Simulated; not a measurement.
# Bi2O2Br4Ca2H2, a composed functional: a self-consistent calculation at fixed positions

Program: an electronic-structure code (development build), plane waves with its own PAW datasets. The cell is a stack of two films. It was generated, and needn't be a real material.

## Input

Lengths are in Å, energies in eV and positions fractional. Keys for the starting density, mixing and convergence are left out.

```yaml
crystal:
  lattice:
    - [4.012807, 0.027069, 0.011499]
    - [-0.05567, -8.180136, 0.117422]
    - [0.024248, -0.120404, 8.237099]
  atoms:
    - { symbol: Bi, position: [0.668955, 0.194585, 0.377274] }
    - { symbol: Bi, position: [0.23839, 0.906735, 0.120919] }
    - { symbol: O, position: [0.713502, 0.076864, 0.109888] }
    - { symbol: O, position: [0.201868, 0.040917, 0.352557] }
    - { symbol: Br, position: [0.768687, 0.764477, 0.359354] }
    - { symbol: Br, position: [0.238299, 0.411643, 0.107213] }
    - { symbol: Ca, position: [0.702644, 0.572693, 0.621322] }
    - { symbol: Ca, position: [0.161945, 0.283154, 0.853429] }
    - { symbol: H, position: [0.666831, 0.459223, 0.876884] }
    - { symbol: H, position: [0.167923, 0.459845, 0.619682] }
    - { symbol: Br, position: [0.692097, 0.140287, 0.63291] }
    - { symbol: Br, position: [0.140696, 0.778549, 0.878056] }
kpoints:
  mp_grid: { grid: [5, 3, 3], shift: [0.0, 0.5, 0.0] }
magnetization:
  spin_polarized: false
scf:
  occupations: { method: fermi_dirac }
  lower_state_search: "off"
hamiltonian:
  pseudopotentials: { kind: paw }
  xc: { exchange: rpw86, correlation: pbe }
basis:
  ecutwfc: 420
```

## Result

- Free energy: -41085.4103 eV per cell, -3423.7842 eV per atom (its zero depends on the PAW datasets)
- Energy extrapolated to zero smearing: -41085.4095 eV per cell
- Valence electrons: 92
- k-points at the start of the run: 23
- Spin: not polarised

Electrons near each atom are the smooth valence density's integral over a sphere (radii in Å: Bi 1.40, O 0.95, Br 1.40, Ca 1.40, H 0.66). The spheres may overlap, only waves up to 11 Å⁻¹ are summed, and the values aren't ionic charges.

| Atom | Electrons |
|---|---|
| Bi 1 | 12.99 |
| Bi 2 | 12.83 |
| O 3 | 5.52 |
| O 4 | 5.60 |
| Br 5 | 6.15 |
| Br 6 | 6.18 |
| Ca 7 | 8.47 |
| Ca 8 | 8.60 |
| H 9 | 0.63 |
| H 10 | 0.68 |
| Br 11 | 6.56 |
| Br 12 | 6.30 |

Long-wave Fourier components of the smooth valence density, as its integral over the cell times exp(-iG·r), in electrons:

| h k l | d, Å | Re | Im |
|---|---|---|---|
| 0 0 1 | 8.234 | 1.40 | -12.3 |
| 0 1 0 | 8.177 | 14.9 | -10.4 |
| 0 1 1 | 5.888 | 3.24 | -13.9 |
| 0 1 -1 | 5.720 | 3.53 | 24.4 |
| 0 0 2 | 4.117 | -1.29 | -0.30 |
| 0 2 0 | 4.088 | -4.02 | -3.51 |
| 1 0 0 | 4.013 | -0.08 | 0.20 |
| 0 1 2 | 3.721 | 8.22 | 3.10 |
| 0 2 1 | 3.705 | 5.11 | 15.5 |
| 0 1 -2 | 3.635 | -9.98 | -0.93 |
| 1 -1 0 | 3.622 | -5.79 | -8.67 |
| 0 2 -1 | 3.620 | 0.14 | 24.6 |
| 1 0 1 | 3.616 | 5.88 | -18.6 |
| 1 0 -1 | 3.598 | 8.62 | -26.0 |

This state isn't known to be the ground state.
